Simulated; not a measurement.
# F6CdSn, r2SCAN: a self-consistent calculation at fixed positions

Program: an electronic-structure code (development build), plane waves with its own PAW datasets. The cell matches entry 1537438 of the Crystallography Open Database, at 1.005 times its volume per atom.

## Input

Lengths are in Å, energies in eV and positions fractional. Keys for the starting density, mixing and convergence are left out.

```yaml
crystal:
  lattice:
    - [5.379464, 0.0, 0.0]
    - [-2.689732, 4.658756, 0.0]
    - [0.0, -3.105834, 4.83183]
  atoms:
    - { symbol: F, position: [0.421, 0.23, 0.249] }
    - { symbol: F, position: [0.019, 0.44, 0.249] }
    - { symbol: F, position: [0.809, 0.828, 0.249] }
    - { symbol: F, position: [0.579, 0.77, 0.751] }
    - { symbol: F, position: [0.981, 0.56, 0.751] }
    - { symbol: F, position: [0.191, 0.172, 0.751] }
    - { symbol: Cd, position: [0.5, 0.0, 0.5] }
    - { symbol: Sn, position: [0.0, 0.0, 0.0] }
kpoints:
  mp_grid: { grid: [4, 5, 4], shift: [0.5, 0.0, 0.0] }
magnetization:
  spin_polarized: false
scf:
  occupations: { method: fermi_dirac }
  lower_state_search: "off"
hamiltonian:
  pseudopotentials: { kind: paw }
  xc: r2scan
basis:
  ecutwfc: 500
```

## Result

- Free energy: -19167.7361 eV per cell, -2395.9670 eV per atom (its zero depends on the PAW datasets)
- Energy extrapolated to zero smearing: -19167.7361 eV per cell
- Valence electrons: 76
- k-points at the start of the run: 40
- Spin: not polarised

Electrons near each atom are the smooth valence density's integral over a sphere (radii in Å: F 0.96, Cd 1.40, Sn 1.40). The spheres may overlap, only waves up to 11 Å⁻¹ are summed, and the values aren't ionic charges.

| Atom | Electrons |
|---|---|
| F 1 | 6.69 |
| F 2 | 6.69 |
| F 3 | 6.69 |
| F 4 | 6.69 |
| F 5 | 6.69 |
| F 6 | 6.69 |
| Cd 7 | 18.22 |
| Sn 8 | 12.32 |

Long-wave Fourier components of the smooth valence density, as its integral over the cell times exp(-iG·r), in electrons:

| h k l | d, Å | Re | Im |
|---|---|---|---|
| 0 0 1 | 4.832 | -5.75 | 0.00 |
| 1 0 0 | 4.435 | 0.12 | 0.00 |
| 0 1 -1 | 4.435 | 0.12 | 0.00 |
| 1 -1 0 | 4.435 | 0.12 | 0.00 |
| 0 1 0 | 3.919 | 20.7 | 0.00 |
| 1 0 -1 | 3.919 | 20.7 | 0.00 |
| 1 -1 1 | 3.919 | 20.7 | 0.00 |
| 1 0 1 | 2.860 | 24.3 | 0.00 |
| 0 1 -2 | 2.860 | 24.3 | 0.00 |
| 1 -1 -1 | 2.860 | 24.3 | 0.00 |
| 2 -1 0 | 2.690 | 6.08 | 0.00 |
| 1 1 -1 | 2.690 | 6.08 | 0.00 |
| 1 -2 1 | 2.690 | 6.08 | 0.00 |
| 0 1 1 | 2.461 | -9.60 | 0.00 |

This state isn't known to be the ground state.
